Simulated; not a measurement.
# Y2Pd3Si4, a composed functional: a self-consistent calculation at fixed positions

Program: an electronic-structure code (development build), plane waves with its own PAW datasets. The cell is a crystal's, with a point defect. It was generated, and needn't be a real material.

## Input

Lengths are in Å, energies in eV and positions fractional. Keys for the starting density, mixing and convergence are left out.

```yaml
crystal:
  lattice:
    - [-1.949174, 1.836677, 4.806766]
    - [4.099399, 0.005319, 0.082035]
    - [1.959812, 6.053632, -5.030142]
  atoms:
    - { symbol: "Y", position: [0.026963, 0.023343, 0.02709] }
    - { symbol: "Y", position: [0.553421, 0.013058, 0.509657] }
    - { symbol: Pd, position: [0.107803, 0.283276, 0.605767] }
    - { symbol: Pd, position: [0.662552, 0.23474, 0.137601] }
    - { symbol: Pd, position: [0.397369, 0.752707, 0.893829] }
    - { symbol: Si, position: [0.044837, 0.408611, 0.292421] }
    - { symbol: Si, position: [0.560973, 0.396859, 0.799902] }
    - { symbol: Si, position: [0.42535, 0.658745, 0.179811] }
    - { symbol: Si, position: [0.9669, 0.645093, 0.704542] }
kpoints:
  mp_grid: { grid: [4, 5, 3], shift: [0.0, 0.5, 0.5] }
magnetization:
  spin_polarized: false
scf:
  occupations: { method: gaussian, width: 0.0277 }
  lower_state_search: "off"
hamiltonian:
  pseudopotentials: { kind: paw }
  xc: { exchange: r2scan, correlation: pbesol }
basis:
  ecutwfc: 500
```

## Result

- Free energy: -31285.0423 eV per cell, -3476.1158 eV per atom (its zero depends on the PAW datasets)
- Energy extrapolated to zero smearing: -31285.0417 eV per cell
- Valence electrons: 92
- k-points at the start of the run: 31
- Spin: not polarised

Electrons near each atom are the smooth valence density's integral over a sphere (radii in Å: Y 1.40, Pd 1.40, Si 1.40). The spheres may overlap, only waves up to 11 Å⁻¹ are summed, and the values aren't ionic charges.

| Atom | Electrons |
|---|---|
| Y 1 | 8.93 |
| Y 2 | 8.85 |
| Pd 3 | 17.74 |
| Pd 4 | 17.95 |
| Pd 5 | 17.89 |
| Si 6 | 4.30 |
| Si 7 | 3.79 |
| Si 8 | 3.90 |
| Si 9 | 3.86 |

Long-wave Fourier components of the smooth valence density, as its integral over the cell times exp(-iG·r), in electrons:

| h k l | d, Å | Re | Im |
|---|---|---|---|
| 0 0 1 | 7.456 | 11.3 | 6.97 |
| 1 0 0 | 4.895 | -7.44 | -4.75 |
| 1 0 -1 | 4.895 | -29.5 | 0.74 |
| 0 1 0 | 3.834 | 6.70 | -13.9 |
| 0 0 2 | 3.728 | 11.2 | -16.7 |
| 1 -1 -1 | 3.727 | 7.06 | -13.8 |
| 1 0 1 | 3.587 | 5.33 | 7.79 |
| 1 0 -2 | 3.587 | -9.61 | 10.1 |
| 0 1 1 | 3.587 | -7.33 | 8.47 |
| 1 -1 0 | 3.530 | -14.5 | 17.7 |
| 0 1 -1 | 3.257 | 12.4 | 14.1 |
| 1 -1 -2 | 3.167 | 5.13 | 10.0 |
| 0 1 2 | 2.846 | -20.5 | -0.42 |
| 1 -1 1 | 2.834 | -18.3 | 0.82 |

This state isn't known to be the ground state.
